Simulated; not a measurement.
# RbW, a composed functional: a self-consistent calculation at fixed positions

Program: an electronic-structure code (development build), plane waves with its own PAW datasets. The cell is a crystal's, with a point defect. It was generated, and needn't be a real material.

## Input

Lengths are in Å, energies in eV and positions fractional. Keys for the starting density, mixing and convergence are left out.

```yaml
crystal:
  lattice:
    - [-0.053699, 3.233597, 3.158043]
    - [3.141189, -0.027427, 3.131771]
    - [3.163598, 3.229734, -0.049836]
  atoms:
    - { symbol: Rb, position: [0.003679, 0.980496, 0.996527] }
    - { symbol: W, position: [0.54284, 0.483661, 0.462029] }
kpoints:
  mp_grid: { grid: [5, 5, 5], shift: [0.5, 0.0, 0.5] }
magnetization:
  spin_polarized: false
scf:
  occupations: { method: fermi_dirac }
  lower_state_search: "off"
hamiltonian:
  pseudopotentials: { kind: paw }
  xc:
    exchange: { pbe: { weight: 1.0, kappa: 0.927, mu: 0.2776 } }
    correlation: pbesol
basis:
  ecutwfc: 420
```

## Result

- Free energy: -13788.0940 eV per cell, -6894.0470 eV per atom (its zero depends on the PAW datasets)
- Energy extrapolated to zero smearing: -13787.9636 eV per cell
- Valence electrons: 23
- k-points at the start of the run: 63
- Spin: not polarised

Electrons near each atom are the smooth valence density's integral over a sphere (radii in Å: Rb 1.40, W 1.40). The spheres may overlap, only waves up to 11 Å⁻¹ are summed, and the values aren't ionic charges.

| Atom | Electrons |
|---|---|
| Rb 1 | 7.61 |
| W 2 | 12.01 |

Long-wave Fourier components of the smooth valence density, as its integral over the cell times exp(-iG·r), in electrons:

| h k l | d, Å | Re | Im |
|---|---|---|---|
| 1 0 0 | 3.725 | -3.40 | 2.24 |
| 0 0 1 | 3.719 | -3.46 | -1.99 |
| 0 1 0 | 3.683 | -3.68 | -0.28 |
| 1 1 1 | 3.641 | -3.67 | -0.01 |
| 1 0 1 | 3.245 | 12.4 | -0.25 |
| 0 1 1 | 3.178 | 11.6 | 3.23 |
| 1 1 0 | 3.169 | 12.0 | -0.85 |
| 1 -1 0 | 2.282 | 7.28 | -2.21 |
| 0 1 -1 | 2.276 | 7.56 | -0.42 |
| 1 0 -1 | 2.272 | 6.94 | -2.54 |
| 1 1 2 | 2.260 | 7.26 | 1.88 |
| 2 1 1 | 2.259 | 7.41 | -0.72 |
| 1 2 1 | 2.218 | 7.12 | 1.43 |
| 2 0 1 | 1.955 | -1.91 | 1.09 |

This state isn't known to be the ground state.
